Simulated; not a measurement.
# SmBa2SbO6, a composed functional: a self-consistent calculation at fixed positions

Program: an electronic-structure code (development build), plane waves with its own PAW datasets. The cell is strained, with displaced atoms. It was generated, and needn't be a real material.

## Input

Lengths are in Å, energies in eV and positions fractional. Keys for the starting density, mixing and convergence are left out.

```yaml
crystal:
  lattice:
    - [0.049045, 4.199633, 4.2529]
    - [4.290006, 0.037406, 4.26454]
    - [4.28624, 4.207507, 0.041172]
  atoms:
    - { symbol: Sm, position: [0.479464, 0.513, 0.519965] }
    - { symbol: Ba, position: [0.246968, 0.274405, 0.226863] }
    - { symbol: Ba, position: [0.76571, 0.721826, 0.731715] }
    - { symbol: Sb, position: [0.990624, 0.000788, 0.000792] }
    - { symbol: O, position: [0.765861, 0.217882, 0.226727] }
    - { symbol: O, position: [0.261892, 0.750527, 0.244712] }
    - { symbol: O, position: [0.205772, 0.799684, 0.759466] }
    - { symbol: O, position: [0.717523, 0.248029, 0.753804] }
    - { symbol: O, position: [0.248493, 0.25883, 0.740311] }
    - { symbol: O, position: [0.750483, 0.726945, 0.241582] }
kpoints:
  mp_grid: { grid: [4, 4, 4], shift: [0.5, 0.5, 0.5] }
magnetization:
  spin_polarized: false
scf:
  occupations: { method: cold, width: 0.1642 }
  lower_state_search: "off"
hamiltonian:
  pseudopotentials: { kind: paw }
  xc: { exchange: { b88: 0.3, slater: 0.7 }, correlation: pbesol }
basis:
  ecutwfc: 420
```

## Result

- Free energy: -29376.5403 eV per cell, -2937.6540 eV per atom (its zero depends on the PAW datasets)
- Energy extrapolated to zero smearing: -29376.4732 eV per cell
- Valence electrons: 87
- k-points at the start of the run: 32
- Spin: not polarised

Electrons near each atom are the smooth valence density's integral over a sphere (radii in Å: Sm 1.40, Ba 1.40, Sb 1.40, O 0.95). The spheres may overlap, only waves up to 11 Å⁻¹ are summed, and the values aren't ionic charges.

| Atom | Electrons |
|---|---|
| Sm 1 | 14.52 |
| Ba 2 | 7.35 |
| Ba 3 | 7.34 |
| Sb 4 | 13.78 |
| O 5 | 5.67 |
| O 6 | 5.64 |
| O 7 | 5.71 |
| O 8 | 5.68 |
| O 9 | 5.64 |
| O 10 | 5.64 |

Long-wave Fourier components of the smooth valence density, as its integral over the cell times exp(-iG·r), in electrons:

| h k l | d, Å | Re | Im |
|---|---|---|---|
| 1 1 1 | 4.932 | 0.20 | 1.57 |
| 0 1 0 | 4.873 | -0.81 | 0.70 |
| 0 0 1 | 4.868 | 1.13 | 1.51 |
| 1 0 0 | 4.856 | 0.87 | -0.83 |
| 0 1 1 | 4.263 | 22.3 | -2.75 |
| 1 1 0 | 4.238 | 21.6 | 2.02 |
| 1 0 1 | 4.185 | 21.7 | 0.93 |
| 1 2 1 | 3.024 | 16.0 | -1.08 |
| 1 1 2 | 3.002 | 15.1 | -0.14 |
| 2 1 1 | 2.988 | 15.4 | 1.12 |
| 1 0 -1 | 2.987 | 14.9 | 2.24 |
| 1 -1 0 | 2.971 | 15.6 | -0.04 |
| 0 1 -1 | 2.967 | 14.7 | -1.16 |
| 1 2 2 | 2.583 | -6.87 | 1.47 |

This state isn't known to be the ground state.
